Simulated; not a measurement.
# F6Rh2, r2SCAN: a self-consistent calculation at fixed positions

Program: an electronic-structure code (development build), plane waves with its own PAW datasets. The cell is strained, with displaced atoms. It was generated, and needn't be a real material.

## Input

Lengths are in Å, energies in eV and positions fractional. Keys for the starting density, mixing and convergence are left out.

```yaml
crystal:
  lattice:
    - [2.214964, -1.617218, -4.000339]
    - [-0.077142, 2.749609, -4.031176]
    - [3.225907, 1.596384, 4.088177]
  atoms:
    - { symbol: F, position: [0.920631, 0.551591, 0.726703] }
    - { symbol: F, position: [0.248374, 0.912564, 0.751135] }
    - { symbol: F, position: [0.585314, 0.229261, 0.760216] }
    - { symbol: F, position: [0.107865, 0.397549, 0.248854] }
    - { symbol: F, position: [0.760967, 0.059085, 0.221769] }
    - { symbol: F, position: [0.43122, 0.718215, 0.231253] }
    - { symbol: Rh, position: [0.017877, 0.983589, 0.992682] }
    - { symbol: Rh, position: [0.460038, 0.530456, 0.481565] }
kpoints:
  mp_grid: { grid: [5, 5, 4], shift: [0.0, 0.5, 0.0] }
magnetization:
  spin_polarized: false
scf:
  occupations: { method: gaussian, width: 0.0451 }
  lower_state_search: "off"
hamiltonian:
  pseudopotentials: { kind: paw }
  xc: r2scan
basis:
  ecutwfc: 500
```

## Result

- Free energy: -17684.7984 eV per cell, -2210.5998 eV per atom (its zero depends on the PAW datasets)
- Energy extrapolated to zero smearing: -17684.7984 eV per cell
- Valence electrons: 76
- k-points at the start of the run: 51
- Spin: not polarised

Electrons near each atom are the smooth valence density's integral over a sphere (radii in Å: F 0.96, Rh 1.40). The spheres may overlap, only waves up to 11 Å⁻¹ are summed, and the values aren't ionic charges.

| Atom | Electrons |
|---|---|
| F 1 | 6.69 |
| F 2 | 6.80 |
| F 3 | 6.68 |
| F 4 | 6.83 |
| F 5 | 6.71 |
| F 6 | 6.75 |
| Rh 7 | 16.54 |
| Rh 8 | 16.60 |

Long-wave Fourier components of the smooth valence density, as the integral over the cell of the density times exp(-iG·r), in electrons:

| h k l | d, Å | Re | Im |
|---|---|---|---|
| 0 0 1 | 4.624 | 1.51 | -0.83 |
| 1 0 0 | 4.062 | 0.15 | -4.85 |
| 0 1 0 | 4.046 | 0.00 | 2.85 |
| 1 1 -1 | 4.033 | 0.52 | 1.27 |
| 0 1 -1 | 3.675 | 24.1 | -4.01 |
| 1 0 -1 | 3.603 | 22.1 | -0.23 |
| 1 1 0 | 3.561 | 23.3 | 0.81 |
| 1 1 -2 | 2.696 | 19.4 | -2.96 |
| 1 0 1 | 2.695 | 16.8 | 3.56 |
| 0 1 1 | 2.657 | 21.1 | 1.01 |
| 1 -1 0 | 2.465 | 4.06 | 4.37 |
| 1 2 -1 | 2.439 | 4.20 | -3.71 |
| 2 1 -1 | 2.425 | 0.09 | 0.85 |
| 0 1 -2 | 2.353 | -0.49 | 4.05 |

This state isn't known to be the ground state.
